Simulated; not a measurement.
# Zn2Au2, HSE06 with spin-orbit coupling: a self-consistent calculation at fixed positions

Program: an electronic-structure code (development build), plane waves with its own PAW datasets. The cell is a known structure type with other elements put in, at an estimated volume. It was generated, and needn't be a real material.

## Input

Lengths are in Å, energies in eV and positions fractional. Keys for the starting density, mixing and convergence are left out.

```yaml
crystal:
  lattice:
    - [4.266346, 0.0, 0.0]
    - [0.0, 4.266346, 0.0]
    - [0.0, 0.0, 3.481755]
  atoms:
    - { symbol: Zn, position: [0.0, 0.5, 0.5] }
    - { symbol: Zn, position: [0.5, 0.0, 0.5] }
    - { symbol: Au, position: [0.0, 0.0, 0.0] }
    - { symbol: Au, position: [0.5, 0.5, 0.0] }
kpoints:
  mp_grid: { grid: [3, 3, 3], shift: [0, 0, 0] }
magnetization:
  noncollinear: true
  spin_orbit: true
scf:
  occupations: { method: fermi_dirac }
hamiltonian:
  pseudopotentials: { kind: paw_fr }
  xc: hse06
basis:
  ecutwfc: 420
```

## Result

The hybrid ran on the mesh above. Its free energy and density were then corrected to a 4×4×5 mesh, by adding the change that a PBE run showed between the two meshes.

- Free energy: -32969.2349 eV per cell, -8242.3087 eV per atom (its zero depends on the PAW datasets)
- Valence electrons: 62
- k-points at the start of the run: 6
- Spin: spinor wavefunctions, with every site's spin moment under 0.01 μB

Electrons near each atom are the smooth valence density's integral over a sphere (radii in Å: Zn 1.40, Au 1.40). The spheres may overlap, only waves up to 11 Å⁻¹ are summed, and the values aren't ionic charges.

| Atom | Electrons |
|---|---|
| Zn 1 | 11.24 |
| Zn 2 | 11.24 |
| Au 3 | 17.92 |
| Au 4 | 17.92 |

Long-wave Fourier components of the smooth valence density, as its integral over the cell times exp(-iG·r), in electrons:

| h k l | d, Å | Re | Im |
|---|---|---|---|
| 0 0 1 | 3.482 | 8.17 | 0.00 |
| 1 1 0 | 3.017 | 6.62 | 0.00 |
| 1 -1 0 | 3.017 | 6.62 | 0.00 |
| 1 1 1 | 2.280 | 31.3 | 0.00 |
| 1 1 -1 | 2.280 | 31.3 | 0.00 |
| 1 -1 1 | 2.280 | 31.3 | 0.00 |
| 1 -1 -1 | 2.280 | 31.3 | 0.00 |
| 0 2 0 | 2.133 | 29.1 | 0.00 |
| 2 0 0 | 2.133 | 29.1 | 0.00 |
| 0 2 1 | 1.819 | -0.04 | 0.00 |
| 0 2 -1 | 1.819 | -0.04 | 0.00 |
| 2 0 1 | 1.819 | -0.04 | 0.00 |
| 2 0 -1 | 1.819 | -0.04 | 0.00 |
| 0 0 2 | 1.741 | 22.2 | 0.00 |

This state isn't known to be the ground state.
